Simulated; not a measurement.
# Co4ClGdBi2, r2SCAN: a self-consistent calculation at fixed positions

Program: an electronic-structure code (development build), plane waves with its own PAW datasets. The cell is a known structure type with other elements put in, at an estimated volume. It was generated, and needn't be a real material.

## Input

Lengths are in Å, energies in eV and positions fractional. Keys for the starting density, mixing and convergence are left out.

```yaml
crystal:
  lattice:
    - [3.945974, 0.0, 0.0]
    - [0.0, 3.945974, 0.0]
    - [0.0, 0.0, 9.290127]
  atoms:
    - { symbol: Co, position: [0.5, 0.0, 0.847] }
    - { symbol: Co, position: [0.0, 0.5, 0.847] }
    - { symbol: Co, position: [0.5, 0.0, 0.153] }
    - { symbol: Co, position: [0.0, 0.5, 0.153] }
    - { symbol: Cl, position: [0.0, 0.0, 0.5] }
    - { symbol: Gd, position: [0.0, 0.0, 0.0] }
    - { symbol: Bi, position: [0.5, 0.5, 0.7265] }
    - { symbol: Bi, position: [0.5, 0.5, 0.2735] }
kpoints:
  mp_grid: { grid: [5, 5, 2], shift: [0.0, 0.0, 0.0] }
magnetization:
  spin_polarized: false
scf:
  occupations: { method: cold, width: 0.2619 }
hamiltonian:
  pseudopotentials: { kind: paw }
  xc: r2scan
basis:
  ecutwfc: 500
```

## Result

- Free energy: -55760.7814 eV per cell, -6970.0977 eV per atom (its zero depends on the PAW datasets)
- Energy extrapolated to zero smearing: -55760.8041 eV per cell
- Valence electrons: 123
- k-points at the start of the run: 26 (the crystal's symmetry wasn't imposed)
- Spin: not polarised

Electrons near each atom are the smooth valence density's integral over a sphere (radii in Å: Co 1.39, Cl 1.28, Gd 1.40, Bi 1.40). The spheres may overlap, only waves up to 11 Å⁻¹ are summed, and the values aren't ionic charges.

| Atom | Electrons |
|---|---|
| Co 1 | 17.35 |
| Co 2 | 17.35 |
| Co 3 | 17.35 |
| Co 4 | 17.35 |
| Cl 5 | 6.15 |
| Gd 6 | 16.73 |
| Bi 7 | 13.38 |
| Bi 8 | 13.38 |

Long-wave Fourier components of the smooth valence density, as its integral over the cell times exp(-iG·r), in electrons:

| h k l | d, Å | Re | Im |
|---|---|---|---|
| 0 0 1 | 9.290 | 43.7 | 0.00 |
| 0 0 2 | 4.645 | -22.4 | 0.00 |
| 0 1 0 | 3.946 | -2.30 | 0.00 |
| 1 0 0 | 3.946 | -2.30 | 0.00 |
| 0 1 1 | 3.632 | 10.4 | 0.00 |
| 0 1 -1 | 3.632 | 10.4 | 0.00 |
| 1 0 1 | 3.632 | 10.4 | 0.00 |
| 1 0 -1 | 3.632 | 10.4 | 0.00 |
| 0 0 3 | 3.097 | -35.8 | 0.00 |
| 0 1 2 | 3.007 | 29.2 | 0.00 |
| 0 1 -2 | 3.007 | 29.2 | 0.00 |
| 1 0 2 | 3.007 | 29.2 | 0.00 |
| 1 0 -2 | 3.007 | 29.2 | 0.00 |
| 1 1 0 | 2.790 | -21.2 | 0.00 |

This state isn't known to be the ground state.
